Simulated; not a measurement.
# PdMn3N, r2SCAN0: a self-consistent calculation at fixed positions

Program: an electronic-structure code (development build), plane waves with its own PAW datasets. The cell is strained, with displaced atoms. It was generated, and needn't be a real material.

## Input

Lengths are in Å, energies in eV and positions fractional. Keys for the starting density, mixing and convergence are left out.

```yaml
crystal:
  lattice:
    - [4.052286, 0.028329, -0.020546]
    - [0.028329, 4.070165, -0.023067]
    - [-0.020546, -0.023067, 4.018542]
  atoms:
    - { symbol: Pd, position: [0.038196, 0.039507, 0.998832], spin: 1.0 }
    - { symbol: Mn, position: [0.017671, 0.511672, 0.485332], spin: -4.5 }
    - { symbol: Mn, position: [0.510989, 0.963948, 0.503277], spin: 4.5 }
    - { symbol: Mn, position: [0.486633, 0.45817, 0.976607], spin: -4.5 }
    - { symbol: "N", position: [0.525933, 0.516712, 0.536925], spin: 0.0 }
kpoints:
  mp_grid: { grid: [5, 5, 5], shift: [0, 0, 0] }
magnetization:
  spin_polarized: true
scf:
  occupations: { method: fermi_dirac }
hamiltonian:
  pseudopotentials: { kind: paw }
  xc: r2scan0
basis:
  ecutwfc: 500
```

## Result

- Free energy: -19078.9576 eV per cell, -3815.7915 eV per atom (its zero depends on the PAW datasets)
- Energy extrapolated to zero smearing: -19078.9514 eV per cell
- Valence electrons: 68
- k-points at the start of the run: 63
- Spin: collinear
- Total spin moment of the cell: about -4.2 μB

Electrons near each atom are the smooth valence density's integral over a sphere (radii in Å: Pd 1.40, Mn 1.40, N 1.02). The spheres may overlap, only waves up to 11 Å⁻¹ are summed, and the values aren't ionic charges. The spin moments are the program's own, from other spheres that don't overlap.

| Atom | Electrons | Spin moment, μB |
|---|---|---|
| Pd 1 | 17.48 | -0.13 |
| Mn 2 | 14.45 | -3.77 |
| Mn 3 | 14.63 | 3.49 |
| Mn 4 | 14.75 | -3.43 |
| N 5 | 5.25 | 0.05 |

Long-wave Fourier components of the smooth valence density, as its integral over the cell times exp(-iG·r), in electrons:

| h k l | d, Å | Re | Im |
|---|---|---|---|
| 0 1 0 | 4.070 | -2.17 | -2.62 |
| 1 0 0 | 4.052 | -2.27 | -4.23 |
| 0 0 1 | 4.018 | -1.87 | 1.94 |
| 1 1 0 | 2.892 | 2.84 | -2.58 |
| 0 1 -1 | 2.876 | 4.40 | -7.73 |
| 1 0 -1 | 2.868 | 4.42 | -0.34 |
| 1 -1 0 | 2.852 | 4.80 | 1.43 |
| 0 1 1 | 2.843 | 5.02 | -9.71 |
| 1 0 1 | 2.839 | 4.15 | -6.92 |
| 1 1 -1 | 2.364 | 30.9 | -3.40 |
| 1 1 1 | 2.330 | 30.4 | 1.58 |
| 1 -1 1 | 2.326 | 31.9 | -1.57 |
| 1 -1 -1 | 2.325 | 31.4 | -6.69 |
| 0 2 0 | 2.035 | 29.9 | 2.00 |

This state isn't known to be the ground state.
